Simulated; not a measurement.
# K2CaC2O6, r2SCAN: a self-consistent calculation at fixed positions

Program: an electronic-structure code (development build), plane waves with its own PAW datasets. The cell is strained, with displaced atoms. It was generated, and needn't be a real material.

## Input

Lengths are in Å, energies in eV and positions fractional. Keys for the starting density, mixing and convergence are left out.

```yaml
crystal:
  lattice:
    - [5.255424, -0.034481, -0.050807]
    - [-2.657573, 4.55373, 0.055048]
    - [-2.694757, 1.567865, 5.925621]
  atoms:
    - { symbol: K, position: [0.217513, 0.79686, 0.633581] }
    - { symbol: K, position: [0.784852, 0.204631, 0.369771] }
    - { symbol: Ca, position: [0.002805, 0.990591, 0.009021] }
    - { symbol: C, position: [0.591091, 0.40528, 0.788941] }
    - { symbol: C, position: [0.410897, 0.590469, 0.231052] }
    - { symbol: O, position: [0.726583, 0.273383, 0.752349] }
    - { symbol: O, position: [0.722715, 0.647544, 0.783118] }
    - { symbol: O, position: [0.301674, 0.258005, 0.757915] }
    - { symbol: O, position: [0.289777, 0.74341, 0.244121] }
    - { symbol: O, position: [0.679162, 0.707042, 0.26325] }
    - { symbol: O, position: [0.253409, 0.288733, 0.236375] }
kpoints:
  mp_grid: { grid: [4, 4, 3], shift: [0.0, 0.5, 0.5] }
magnetization:
  spin_polarized: false
scf:
  occupations: { method: fermi_dirac, width: 0.0217 }
  lower_state_search: "off"
hamiltonian:
  pseudopotentials: { kind: paw }
  xc: r2scan
basis:
  ecutwfc: 500
```

## Result

- Free energy: -8827.1666 eV per cell, -802.4697 eV per atom (its zero depends on the PAW datasets)
- Energy extrapolated to zero smearing: -8827.1666 eV per cell
- Valence electrons: 72
- k-points at the start of the run: 24
- Spin: not polarised

Electrons near each atom are the smooth valence density's integral over a sphere (radii in Å: K 1.40, Ca 1.40, C 1.06, O 0.95). The spheres may overlap, only waves up to 11 Å⁻¹ are summed, and the values aren't ionic charges.

| Atom | Electrons |
|---|---|
| K 1 | 7.89 |
| K 2 | 7.89 |
| Ca 3 | 8.71 |
| C 4 | 6.74 |
| C 5 | 6.14 |
| O 6 | 5.94 |
| O 7 | 6.35 |
| O 8 | 6.03 |
| O 9 | 6.01 |
| O 10 | 6.18 |
| O 11 | 5.92 |

Long-wave Fourier components of the smooth valence density, as its integral over the cell times exp(-iG·r), in electrons:

| h k l | d, Å | Re | Im |
|---|---|---|---|
| 0 0 1 | 5.889 | 1.01 | -0.47 |
| 1 -1 -1 | 4.452 | -2.10 | -0.11 |
| 0 1 0 | 4.380 | -0.73 | -0.87 |
| 1 0 0 | 4.370 | -1.68 | -0.39 |
| 0 1 1 | 4.056 | 8.53 | -1.29 |
| 1 0 -1 | 4.042 | 8.74 | -0.12 |
| 1 -1 0 | 4.023 | 7.79 | -2.30 |
| 1 -1 -2 | 3.214 | -0.63 | -0.93 |
| 0 1 -1 | 3.144 | -2.47 | 1.52 |
| 1 0 1 | 3.144 | -0.60 | -0.18 |
| 0 0 2 | 2.945 | -25.5 | 1.92 |
| 0 1 2 | 2.805 | 21.4 | -0.90 |
| 1 0 -2 | 2.798 | 26.9 | 2.17 |
| 1 -1 1 | 2.765 | 25.6 | -2.01 |

This state isn't known to be the ground state.
